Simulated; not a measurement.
# CoKF3, a composed functional: a self-consistent calculation at fixed positions

Program: an electronic-structure code (development build), plane waves with its own PAW datasets. The cell is a crystal's, with a point defect. It was generated, and needn't be a real material.

## Input

Lengths are in Å, energies in eV and positions fractional. Keys for the starting density, mixing and convergence are left out.

```yaml
crystal:
  lattice:
    - [4.109787, -0.016863, 0.037355]
    - [-0.016863, 4.141595, 0.013347]
    - [0.037355, 0.013347, 4.079252]
  atoms:
    - { symbol: Co, position: [0.999384, 7.2e-05, 0.979254], spin: 2.1 }
    - { symbol: K, position: [0.468919, 0.49587, 0.498198] }
    - { symbol: F, position: [0.505519, 0.007806, 0.02394] }
    - { symbol: F, position: [0.994959, 0.527534, 0.023714] }
    - { symbol: F, position: [0.039339, 0.017686, 0.501103] }
  symmetry: { detect: false, time_reversal: true }
kpoints:
  mp_grid: { grid: [3, 3, 3], shift: [0, 0, 0] }
magnetization:
  spin_polarized: true
scf:
  occupations: { method: fermi_dirac, width: 0.0105 }
hamiltonian:
  pseudopotentials: { kind: paw }
  xc:
    exchange: pbe
    correlation: pbe
    exx: { coeff: 0.212, omega: 0.334 }
basis:
  ecutwfc: 420
```

## Result

The hybrid ran on the mesh above. Its free energy and density were then corrected to a 5×4×5 mesh, by adding the change that a PBE run showed between the two meshes.

- Free energy: -9091.7357 eV per cell, -1818.3471 eV per atom (its zero depends on the PAW datasets)
- Valence electrons: 47
- k-points at the start of the run: 14
- Spin: collinear
- Total spin moment of the cell: about 3.0 μB

Electrons near each atom are the smooth valence density's integral over a sphere (radii in Å: Co 1.39, K 1.40, F 0.96). The spheres may overlap, only waves up to 11 Å⁻¹ are summed, and the values aren't ionic charges. The spin moments are the program's own, from other spheres that don't overlap.

| Atom | Electrons | Spin moment, μB |
|---|---|---|
| Co 1 | 16.36 | 2.61 |
| K 2 | 7.83 | 0.00 |
| F 3 | 6.75 | 0.06 |
| F 4 | 6.75 | 0.06 |
| F 5 | 6.76 | 0.06 |

Long-wave Fourier components of the smooth valence density, as its integral over the cell times exp(-iG·r), in electrons:

| h k l | d, Å | Re | Im |
|---|---|---|---|
| 0 1 0 | 4.141 | 14.0 | -0.09 |
| 1 0 0 | 4.109 | 13.8 | -2.31 |
| 0 0 1 | 4.079 | 13.6 | -0.08 |
| 1 -1 0 | 2.929 | 11.7 | -1.05 |
| 1 0 1 | 2.922 | 11.8 | 4.42 |
| 0 1 1 | 2.916 | 11.8 | 3.08 |
| 1 1 0 | 2.905 | 11.3 | 0.44 |
| 0 1 -1 | 2.896 | 11.5 | -0.28 |
| 1 0 -1 | 2.869 | 11.5 | 0.99 |
| 1 -1 1 | 2.389 | -7.18 | 1.84 |
| 1 1 1 | 2.386 | -6.55 | 4.76 |
| 1 -1 -1 | 2.370 | -6.80 | -3.81 |
| 1 1 -1 | 2.347 | -6.76 | -0.90 |
| 0 2 0 | 2.071 | 25.1 | -2.60 |

This state isn't known to be the ground state.
